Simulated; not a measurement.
# U2N2, PBE +U: a self-consistent calculation at fixed positions

Program: an electronic-structure code (development build), plane waves with its own PAW datasets. The cell is a known structure type with other elements put in, at an estimated volume. It was generated, and needn't be a real material.

## Input

Lengths are in Å, energies in eV and positions fractional. Keys for the starting density, mixing and convergence are left out.

```yaml
crystal:
  lattice:
    - [4.9712264, 2.4856132, 2.4856132]
    - [2.4856132, 4.9712264, 2.4856132]
    - [2.4856132, 2.4856132, 4.9712264]
  symmetry: { detect: false, time_reversal: true }
  atoms:
    - { symbol: U, position: [0.0, 0.0, 0.0], spin: 3.0 }
    - { symbol: U, position: [0.5, 0.5, 0.5], spin: -3.0 }
    - { symbol: "N", position: [0.25, 0.25, 0.25] }
    - { symbol: "N", position: [0.75, 0.75, 0.75] }
kpoints:
  mp_grid: { grid: [6, 6, 6], shift: [0.0, 0.0, 0.0] }
magnetization:
  spin_polarized: true
scf:
  occupations: { method: fermi_dirac }
  lower_state_search: "off"
hamiltonian:
  pseudopotentials: { kind: paw }
  xc: pbe
  hubbard:
    projectors: all-electron-ortho-atomic
    sites: [{ l: f, u_eff: 3.48, site: 0 }, { l: f, u_eff: 3.48, site: 1 }]
basis:
  ecutwfc: 420
```

## Result

- Free energy: -28949.8375 eV per cell, -7237.4594 eV per atom (its zero depends on the PAW datasets)
- Energy extrapolated to zero smearing: -28949.8118 eV per cell
- Valence electrons: 38
- k-points at the start of the run: 112
- Spin: collinear
- Total spin moment of the cell: about 0.0 μB

Electrons near each atom are the smooth valence density's integral over a sphere (radii in Å: U 1.40, N 1.02). The spheres may overlap, only waves up to 11 Å⁻¹ are summed, and the values aren't ionic charges. The spin moments are the program's own, from other spheres that don't overlap.

| Atom | Electrons | Spin moment, μB |
|---|---|---|
| U 1 | 10.99 | 1.76 |
| U 2 | 10.99 | -1.76 |
| N 3 | 4.91 | 0.00 |
| N 4 | 4.91 | 0.00 |

Long-wave Fourier components of the smooth valence density, as the integral over the cell of the density times exp(-iG·r), in electrons:

| h k l | d, Å | Re | Im |
|---|---|---|---|
| 0 1 1 | 2.870 | 3.44 | 0.00 |
| 1 0 1 | 2.870 | 3.44 | 0.00 |
| 1 1 0 | 2.870 | 3.44 | 0.00 |
| 2 2 2 | 2.870 | 3.43 | 0.00 |
| 1 1 2 | 2.486 | 13.3 | 0.00 |
| 2 1 1 | 2.486 | 13.3 | 0.00 |
| 1 2 1 | 2.486 | 13.3 | 0.00 |
| 1 2 2 | 2.281 | -0.05 | 0.00 |
| 2 1 2 | 2.281 | 0.06 | 0.00 |
| 0 1 -1 | 1.758 | 5.36 | 0.00 |
| 1 0 -1 | 1.758 | 5.36 | 0.00 |
| 1 -1 0 | 1.758 | 5.24 | 0.00 |
| 2 3 3 | 1.758 | 5.37 | 0.00 |
| 3 2 3 | 1.758 | 5.37 | 0.00 |

This state isn't known to be the ground state. An open f shell has many self-consistent states, and a run often ends in a higher one.
